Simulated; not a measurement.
# Y2Cu2Ce2O2, a composed functional: a self-consistent calculation at fixed positions

Program: an electronic-structure code (development build), plane waves with its own PAW datasets. The cell is a known structure type with other elements put in, at an estimated volume. It was generated, and needn't be a real material.

## Input

Lengths are in Å, energies in eV and positions fractional. Keys for the starting density, mixing and convergence are left out.

```yaml
crystal:
  lattice:
    - [4.102267, 0.0, 0.0]
    - [0.0, 4.102267, 0.0]
    - [0.0, 0.0, 8.903195]
  atoms:
    - { symbol: "Y", position: [0.25, 0.25, 0.66362] }
    - { symbol: "Y", position: [0.75, 0.75, 0.33638] }
    - { symbol: Cu, position: [0.75, 0.25, 0.0] }
    - { symbol: Cu, position: [0.25, 0.75, 0.0] }
    - { symbol: Ce, position: [0.25, 0.25, 0.1784] }
    - { symbol: Ce, position: [0.75, 0.75, 0.8216] }
    - { symbol: O, position: [0.75, 0.25, 0.5] }
    - { symbol: O, position: [0.25, 0.75, 0.5] }
kpoints:
  mp_grid: { grid: [5, 5, 2], shift: [0.5, 0.5, 0.0] }
magnetization:
  spin_polarized: false
scf:
  occupations: { method: gaussian, width: 0.2387 }
  lower_state_search: "off"
hamiltonian:
  pseudopotentials: { kind: paw }
  xc: { exchange: { rpbe: 0.75, pbe: 0.25 }, correlation: lda }
basis:
  ecutwfc: 420
```

## Result

- Free energy: -35568.2896 eV per cell, -4446.0362 eV per atom (its zero depends on the PAW datasets)
- Energy extrapolated to zero smearing: -35568.0700 eV per cell
- Valence electrons: 96
- k-points at the start of the run: 12
- Spin: not polarised

Electrons near each atom are the smooth valence density's integral over a sphere (radii in Å: Y 1.40, Cu 1.40, Ce 1.40, O 0.95). The spheres may overlap, only waves up to 11 Å⁻¹ are summed, and the values aren't ionic charges.

| Atom | Electrons |
|---|---|
| Y 1 | 8.85 |
| Y 2 | 8.85 |
| Cu 3 | 18.86 |
| Cu 4 | 18.86 |
| Ce 5 | 9.78 |
| Ce 6 | 9.78 |
| O 7 | 5.60 |
| O 8 | 5.60 |

Long-wave Fourier components of the smooth valence density, as its integral over the cell times exp(-iG·r), in electrons:

| h k l | d, Å | Re | Im |
|---|---|---|---|
| 0 0 1 | 8.903 | 24.2 | 0.00 |
| 0 0 2 | 4.452 | 28.0 | 0.00 |
| 0 1 1 | 3.726 | -0.10 | 0.00 |
| 0 1 -1 | 3.726 | 0.10 | 0.00 |
| 1 0 1 | 3.726 | -0.10 | 0.00 |
| 1 0 -1 | 3.726 | 0.10 | 0.00 |
| 0 1 2 | 3.017 | -16.7 | 0.00 |
| 0 1 -2 | 3.017 | 16.7 | 0.00 |
| 1 0 2 | 3.017 | -16.7 | 0.00 |
| 1 0 -2 | 3.017 | 16.7 | 0.00 |
| 0 0 3 | 2.968 | 20.8 | 0.00 |
| 1 1 0 | 2.901 | 19.0 | 0.00 |
| 1 -1 0 | 2.901 | -19.0 | 0.00 |
| 1 1 1 | 2.758 | 20.9 | 0.00 |

This state isn't known to be the ground state.
